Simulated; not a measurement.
# Cs4Si2P4, a composed functional: a self-consistent calculation at fixed positions

Program: an electronic-structure code (development build), plane waves with its own PAW datasets. The cell is strained, with displaced atoms. It was generated, and needn't be a real material.

## Input

Lengths are in Å, energies in eV and positions fractional. Keys for the starting density, mixing and convergence are left out.

```yaml
crystal:
  lattice:
    - [0.08888, 0.069488, 6.218117]
    - [7.255901, -3.505388, 3.16854]
    - [7.323788, 3.802179, -2.965891]
  atoms:
    - { symbol: Cs, position: [0.368636, 0.018591, 0.697665] }
    - { symbol: Cs, position: [0.647937, 0.978235, 0.316878] }
    - { symbol: Cs, position: [0.20664, 0.639355, 0.035808] }
    - { symbol: Cs, position: [0.79923, 0.34009, 0.94844] }
    - { symbol: Si, position: [0.256187, 0.502696, 0.501623] }
    - { symbol: Si, position: [0.755398, 0.524991, 0.479883] }
    - { symbol: P, position: [0.334378, 0.764998, 0.414851] }
    - { symbol: P, position: [0.700353, 0.238423, 0.588306] }
    - { symbol: P, position: [0.127489, 0.419595, 0.748438] }
    - { symbol: P, position: [0.816683, 0.595018, 0.230926] }
kpoints:
  mp_grid: { grid: [4, 3, 3], shift: [0.0, 0.0, 0.5] }
magnetization:
  spin_polarized: false
scf:
  occupations: { method: methfessel_paxton, width: 0.0508 }
  lower_state_search: "off"
hamiltonian:
  pseudopotentials: { kind: paw }
  xc: { exchange: r2scan, correlation: pbe }
basis:
  ecutwfc: 500
```

## Result

- Free energy: -27062.2158 eV per cell, -2706.2216 eV per atom (its zero depends on the PAW datasets)
- Energy extrapolated to zero smearing: -27062.2158 eV per cell
- Valence electrons: 64
- k-points at the start of the run: 19
- Spin: not polarised

Electrons near each atom are the smooth valence density's integral over a sphere (radii in Å: Cs 1.40, Si 1.40, P 1.39). The spheres may overlap, only waves up to 11 Å⁻¹ are summed, and the values aren't ionic charges.

| Atom | Electrons |
|---|---|
| Cs 1 | 6.71 |
| Cs 2 | 6.72 |
| Cs 3 | 6.71 |
| Cs 4 | 6.72 |
| Si 5 | 3.21 |
| Si 6 | 3.62 |
| P 7 | 4.54 |
| P 8 | 4.44 |
| P 9 | 4.60 |
| P 10 | 4.56 |

Long-wave Fourier components of the smooth valence density, as its integral over the cell times exp(-iG·r), in electrons:

| h k l | d, Å | Re | Im |
|---|---|---|---|
| 0 1 1 | 7.283 | 6.00 | -0.60 |
| 0 0 1 | 6.689 | -4.66 | 0.65 |
| 0 1 0 | 6.471 | -6.81 | 0.43 |
| 1 1 0 | 5.774 | -2.23 | -0.99 |
| 1 0 -1 | 5.661 | 0.56 | -1.71 |
| 1 0 0 | 4.803 | -2.89 | 1.34 |
| 1 1 -1 | 4.702 | -0.33 | 0.40 |
| 0 1 2 | 4.133 | -11.8 | 1.01 |
| 1 1 1 | 4.101 | 7.29 | 0.17 |
| 0 2 1 | 3.980 | -9.06 | -0.47 |
| 1 0 -2 | 3.960 | 6.67 | -0.16 |
| 1 2 0 | 3.940 | -6.97 | -0.85 |
| 1 -1 -1 | 3.924 | -4.90 | 1.89 |
| 1 2 1 | 3.878 | -1.89 | -1.97 |

This state isn't known to be the ground state.
